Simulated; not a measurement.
# Sr3As3Na3, PBE: a self-consistent calculation at fixed positions

Program: an electronic-structure code (development build), plane waves with its own PAW datasets. The cell is strained, with displaced atoms. It was generated, and needn't be a real material.

## Input

Lengths are in Å, energies in eV and positions fractional. Keys for the starting density, mixing and convergence are left out.

```yaml
crystal:
  lattice:
    - [3.856577, 6.563989, -0.011599]
    - [-3.812414, 6.538491, 0.012561]
    - [-0.014149, 0.000325, 4.422998]
  atoms:
    - { symbol: Sr, position: [0.579328, 0.416291, 0.500889] }
    - { symbol: Sr, position: [0.417956, 0.001818, 0.496249] }
    - { symbol: Sr, position: [0.996919, 0.583552, 0.502001] }
    - { symbol: As, position: [0.00227, 0.99943, 0.491575] }
    - { symbol: As, position: [0.332628, 0.329611, 0.994998] }
    - { symbol: As, position: [0.672439, 0.66687, 0.001507] }
    - { symbol: Na, position: [0.247416, 0.759, 0.004973] }
    - { symbol: Na, position: [0.759176, 0.999298, 0.994879] }
    - { symbol: Na, position: [7.5e-05, 0.239699, 0.003482] }
kpoints:
  mp_grid: { grid: [3, 3, 4], shift: [0.0, 0.5, 0.0] }
magnetization:
  spin_polarized: false
scf:
  occupations: { method: gaussian, width: 0.1448 }
  lower_state_search: "off"
hamiltonian:
  pseudopotentials: { kind: paw }
  xc: pbe
basis:
  ecutwfc: 420
```

## Result

- Free energy: -29667.8265 eV per cell, -3296.4252 eV per atom (its zero depends on the PAW datasets)
- Energy extrapolated to zero smearing: -29667.8265 eV per cell
- Valence electrons: 102
- k-points at the start of the run: 19
- Spin: not polarised

Electrons near each atom are the smooth valence density's integral over a sphere (radii in Å: Sr 1.40, As 1.40, Na 1.40). The spheres may overlap, only waves up to 11 Å⁻¹ are summed, and the values aren't ionic charges.

| Atom | Electrons |
|---|---|
| Sr 1 | 8.07 |
| Sr 2 | 8.09 |
| Sr 3 | 8.08 |
| As 4 | 14.12 |
| As 5 | 14.14 |
| As 6 | 14.14 |
| Na 7 | 8.42 |
| Na 8 | 8.43 |
| Na 9 | 8.43 |

Long-wave Fourier components of the smooth valence density, as the integral over the cell of the density times exp(-iG·r), in electrons:

| h k l | d, Å | Re | Im |
|---|---|---|---|
| 1 0 0 | 6.638 | 3.23 | 0.04 |
| 0 1 0 | 6.599 | 3.58 | -0.16 |
| 1 1 0 | 6.551 | 2.29 | -0.17 |
| 0 0 1 | 4.423 | 15.5 | -0.58 |
| 1 -1 0 | 3.834 | 21.9 | 2.01 |
| 2 1 0 | 3.806 | 20.8 | -4.01 |
| 1 2 0 | 3.784 | 21.8 | 2.67 |
| 1 0 -1 | 3.690 | -10.5 | 1.03 |
| 0 1 1 | 3.683 | -10.0 | -0.81 |
| 1 0 1 | 3.671 | -10.7 | -0.41 |
| 1 1 1 | 3.666 | -12.2 | -1.14 |
| 1 1 -1 | 3.665 | -10.4 | 0.60 |
| 0 1 -1 | 3.665 | -10.9 | 0.69 |
| 2 0 0 | 3.319 | 3.05 | 0.92 |

This state isn't known to be the ground state.
